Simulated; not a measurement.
# CdBr2, PBE: a self-consistent calculation at fixed positions

Program: an electronic-structure code (development build), plane waves with its own PAW datasets. The cell is a known structure type with other elements put in, at an estimated volume. It was generated, and needn't be a real material.

## Input

Lengths are in Å, energies in eV and positions fractional. Keys for the starting density, mixing and convergence are left out.

```yaml
crystal:
  lattice:
    - [3.995929, 0.0, 0.0]
    - [-1.997965, 3.460584, 0.0]
    - [-1.997965, 1.153528, 6.561492]
  atoms:
    - { symbol: Cd, position: [0.0, 0.0, 0.0] }
    - { symbol: Br, position: [0.255, 0.745, 0.765] }
    - { symbol: Br, position: [0.745, 0.255, 0.235] }
kpoints:
  mp_grid: { grid: [5, 5, 3], shift: [0.5, 0.5, 0.5] }
magnetization:
  spin_polarized: false
scf:
  occupations: { method: fermi_dirac }
  lower_state_search: "off"
hamiltonian:
  pseudopotentials: { kind: paw }
  xc: pbe
basis:
  ecutwfc: 420
```

## Result

- Free energy: -13823.4370 eV per cell, -4607.8123 eV per atom (its zero depends on the PAW datasets)
- Energy extrapolated to zero smearing: -13823.4370 eV per cell
- Valence electrons: 34
- k-points at the start of the run: 24
- Spin: not polarised

Electrons near each atom are the smooth valence density's integral over a sphere (radii in Å: Cd 1.40, Br 1.40). The spheres may overlap, only waves up to 11 Å⁻¹ are summed, and the values aren't ionic charges.

| Atom | Electrons |
|---|---|
| Cd 1 | 18.60 |
| Br 2 | 6.08 |
| Br 3 | 6.08 |

Long-wave Fourier components of the smooth valence density, as its integral over the cell times exp(-iG·r), in electrons:

| h k l | d, Å | Re | Im |
|---|---|---|---|
| 0 0 1 | 6.561 | 19.1 | 0.00 |
| 0 1 0 | 3.408 | 14.2 | 0.00 |
| 1 0 0 | 3.408 | 14.2 | 0.00 |
| 1 -1 -1 | 3.408 | 14.2 | 0.00 |
| 0 0 2 | 3.281 | 7.73 | 0.00 |
| 0 1 1 | 3.265 | 7.54 | 0.00 |
| 1 -1 0 | 3.265 | 7.54 | 0.00 |
| 1 0 -1 | 3.265 | 7.54 | 0.00 |
| 0 1 -1 | 2.831 | 17.9 | 0.00 |
| 1 0 1 | 2.831 | 17.9 | 0.00 |
| 1 -1 -2 | 2.831 | 17.9 | 0.00 |
| 0 1 2 | 2.599 | 11.4 | 0.00 |
| 1 0 -2 | 2.599 | 11.4 | 0.00 |
| 1 -1 1 | 2.599 | 11.4 | 0.00 |

This state isn't known to be the ground state.
